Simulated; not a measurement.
# Tb2O4, PBE +U: a self-consistent calculation at fixed positions

Program: an electronic-structure code (development build), plane waves with its own PAW datasets. The cell is a known structure type with other elements put in, at an estimated volume. It was generated, and needn't be a real material.

## Input

Lengths are in Å, energies in eV and positions fractional. Keys for the starting density, mixing and convergence are left out.

```yaml
crystal:
  lattice:
    - [2.61374976, 2.61374976, 0.0]
    - [-2.61374976, 2.61374976, 0.0]
    - [0.0, 0.0, 5.22749952]
  atoms:
    - { symbol: Tb, position: [0.0, 0.0, 0.0], spin: 7.0 }
    - { symbol: Tb, position: [0.5, 0.5, 0.5], spin: -7.0 }
    - { symbol: O, position: [0.5, 0.0, 0.25] }
    - { symbol: O, position: [0.0, 0.5, 0.75] }
    - { symbol: O, position: [0.5, 0.0, 0.75] }
    - { symbol: O, position: [0.0, 0.5, 0.25] }
kpoints:
  mp_grid: { grid: [5, 5, 4], shift: [0.5, 0.5, 0.5] }
magnetization:
  spin_polarized: true
scf:
  occupations: { method: gaussian, width: 0.0362 }
hamiltonian:
  pseudopotentials: { kind: paw }
  xc: pbe
  hubbard:
    projectors: all-electron-ortho-atomic
    sites: [{ species: Tb, l: f, u_eff: 4.53 }]
basis:
  ecutwfc: 420
```

## Result

- Free energy: -22162.6597 eV per cell, -3693.7766 eV per atom (its zero depends on the PAW datasets)
- Energy extrapolated to zero smearing: -22162.6591 eV per cell
- Valence electrons: 62
- k-points at the start of the run: 12
- Spin: collinear
- Total spin moment of the cell: about 0.0 μB

Electrons near each atom are the smooth valence density's integral over a sphere (radii in Å: Tb 1.40, O 0.95). The spheres may overlap, only waves up to 11 Å⁻¹ are summed, and the values aren't ionic charges. The spin moments are the program's own, from other spheres that don't overlap.

| Atom | Electrons | Spin moment, μB |
|---|---|---|
| Tb 1 | 16.90 | 6.38 |
| Tb 2 | 16.91 | -6.36 |
| O 3 | 5.74 | 0.00 |
| O 4 | 5.74 | 0.00 |
| O 5 | 5.74 | 0.00 |
| O 6 | 5.74 | 0.00 |

Long-wave Fourier components of the smooth valence density, as its integral over the cell times exp(-iG·r), in electrons:

| h k l | d, Å | Re | Im |
|---|---|---|---|
| 0 1 1 | 3.018 | 22.9 | 0.00 |
| 0 1 -1 | 3.018 | 22.9 | 0.00 |
| 1 0 1 | 3.018 | 22.9 | 0.00 |
| 1 0 -1 | 3.018 | 22.9 | 0.00 |
| 0 0 2 | 2.614 | 3.75 | 0.00 |
| 1 1 0 | 2.614 | 3.76 | 0.00 |
| 1 -1 0 | 2.614 | 3.76 | 0.00 |
| 0 2 0 | 1.848 | 24.1 | 0.00 |
| 1 1 2 | 1.848 | 24.1 | 0.00 |
| 1 1 -2 | 1.848 | 24.1 | 0.00 |
| 1 -1 2 | 1.848 | 24.1 | 0.00 |
| 1 -1 -2 | 1.848 | 24.1 | 0.00 |
| 2 0 0 | 1.848 | 24.1 | 0.00 |
| 0 1 3 | 1.576 | 9.93 | 0.00 |

This state isn't known to be the ground state. An open f shell has many self-consistent states, and a run often ends in a higher one.
